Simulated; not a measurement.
# AuHo, PBE: a self-consistent calculation at fixed positions

Program: an electronic-structure code (development build), plane waves with its own PAW datasets. The cell is a known structure type with other elements put in, then strained and with its atoms displaced. It was generated, and needn't be a real material.

## Input

Lengths are in Å, energies in eV and positions fractional. Keys for the starting density, mixing and convergence are left out.

```yaml
crystal:
  lattice:
    - [3.63502, -0.013307, -0.016615]
    - [-0.013307, 3.6462, -0.00395]
    - [-0.016615, -0.00395, 3.444705]
  atoms:
    - { symbol: Au, position: [0.956489, 0.991304, 0.078242] }
    - { symbol: Ho, position: [0.550852, 0.464722, 0.48038] }
kpoints:
  mp_grid: { grid: [5, 5, 5], shift: [0.5, 0.0, 0.5] }
magnetization:
  spin_polarized: false
scf:
  occupations: { method: fermi_dirac }
  lower_state_search: "off"
hamiltonian:
  pseudopotentials: { kind: paw }
  xc: pbe
basis:
  ecutwfc: 420
```

## Result

- Free energy: -24467.6645 eV per cell, -12233.8323 eV per atom (its zero depends on the PAW datasets)
- Energy extrapolated to zero smearing: -24467.3229 eV per cell
- Valence electrons: 40
- k-points at the start of the run: 63
- Spin: not polarised

Electrons near each atom are the smooth valence density's integral over a sphere (radii in Å: Au 1.40, Ho 1.40). The spheres may overlap, only waves up to 11 Å⁻¹ are summed, and the values aren't ionic charges.

| Atom | Electrons |
|---|---|
| Au 1 | 17.95 |
| Ho 2 | 19.06 |

Long-wave Fourier components of the smooth valence density, as its integral over the cell times exp(-iG·r), in electrons:

| h k l | d, Å | Re | Im |
|---|---|---|---|
| 0 1 0 | 3.646 | -1.31 | -2.63 |
| 1 0 0 | 3.635 | -1.40 | 8.50 |
| 0 0 1 | 3.445 | -3.16 | -8.05 |
| 1 -1 0 | 2.584 | 20.2 | -4.06 |
| 1 1 0 | 2.565 | 21.5 | 2.03 |
| 1 0 -1 | 2.512 | 17.7 | 1.66 |
| 0 1 -1 | 2.507 | 20.1 | 6.21 |
| 0 1 1 | 2.501 | 19.9 | -0.10 |
| 1 0 1 | 2.489 | 21.0 | -4.38 |
| 1 -1 -1 | 2.072 | -2.22 | 10.9 |
| 1 1 -1 | 2.065 | -4.61 | 7.53 |
| 1 -1 1 | 2.062 | -1.93 | 2.01 |
| 1 1 1 | 2.049 | -2.60 | -1.43 |
| 0 2 0 | 1.823 | 13.4 | 4.21 |

This state isn't known to be the ground state.
